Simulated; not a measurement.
# YTaBa2O6, r2SCAN: a self-consistent calculation at fixed positions

Program: an electronic-structure code (development build), plane waves with its own PAW datasets. The cell matches entry 7117503 of the Crystallography Open Database, at 0.995 times its volume per atom.

## Input

Lengths are in Å, energies in eV and positions fractional. Keys for the starting density, mixing and convergence are left out.

```yaml
crystal:
  lattice:
    - [0.0, 4.207555, 4.207555]
    - [4.207555, 0.0, 4.207555]
    - [4.207555, 4.207555, 0.0]
  atoms:
    - { symbol: "Y", position: [0.0, 0.0, 0.0] }
    - { symbol: Ta, position: [0.5, 0.5, 0.5] }
    - { symbol: Ba, position: [0.25, 0.25, 0.25] }
    - { symbol: Ba, position: [0.75, 0.75, 0.75] }
    - { symbol: O, position: [0.74, 0.26, 0.26] }
    - { symbol: O, position: [0.26, 0.74, 0.26] }
    - { symbol: O, position: [0.26, 0.74, 0.74] }
    - { symbol: O, position: [0.74, 0.26, 0.74] }
    - { symbol: O, position: [0.26, 0.26, 0.74] }
    - { symbol: O, position: [0.74, 0.74, 0.26] }
kpoints:
  mp_grid: { grid: [4, 4, 4], shift: [0.0, 0.0, 0.0] }
magnetization:
  spin_polarized: false
scf:
  occupations: { method: fermi_dirac, width: 0.0227 }
  lower_state_search: "off"
hamiltonian:
  pseudopotentials: { kind: paw }
  xc: r2scan
basis:
  ecutwfc: 500
```

## Result

- Free energy: -29163.4912 eV per cell, -2916.3491 eV per atom (its zero depends on the PAW datasets)
- Energy extrapolated to zero smearing: -29163.4912 eV per cell
- Valence electrons: 80
- k-points at the start of the run: 8
- Spin: not polarised

Electrons near each atom are the smooth valence density's integral over a sphere (radii in Å: Y 1.40, Ta 1.40, Ba 1.40, O 0.95). The spheres may overlap, only waves up to 11 Å⁻¹ are summed, and the values aren't ionic charges.

| Atom | Electrons |
|---|---|
| Y 1 | 9.28 |
| Ta 2 | 11.67 |
| Ba 3 | 7.35 |
| Ba 4 | 7.35 |
| O 5 | 5.77 |
| O 6 | 5.77 |
| O 7 | 5.77 |
| O 8 | 5.77 |
| O 9 | 5.77 |
| O 10 | 5.77 |

Long-wave Fourier components of the smooth valence density, as its integral over the cell times exp(-iG·r), in electrons:

| h k l | d, Å | Re | Im |
|---|---|---|---|
| 0 0 1 | 4.859 | -3.65 | 0.00 |
| 0 1 0 | 4.859 | -3.65 | 0.00 |
| 1 0 0 | 4.859 | -3.65 | 0.00 |
| 1 1 1 | 4.859 | -3.65 | 0.00 |
| 0 1 1 | 4.208 | 15.6 | 0.00 |
| 1 0 1 | 4.208 | 15.6 | 0.00 |
| 1 1 0 | 4.208 | 15.6 | 0.00 |
| 1 2 1 | 2.975 | 9.33 | 0.00 |
| 2 1 1 | 2.975 | 9.33 | 0.00 |
| 0 1 -1 | 2.975 | 9.33 | 0.00 |
| 1 0 -1 | 2.975 | 9.33 | 0.00 |
| 1 1 2 | 2.975 | 9.33 | 0.00 |
| 1 -1 0 | 2.975 | 9.33 | 0.00 |
| 0 1 2 | 2.537 | -0.37 | 0.00 |

This state isn't known to be the ground state.
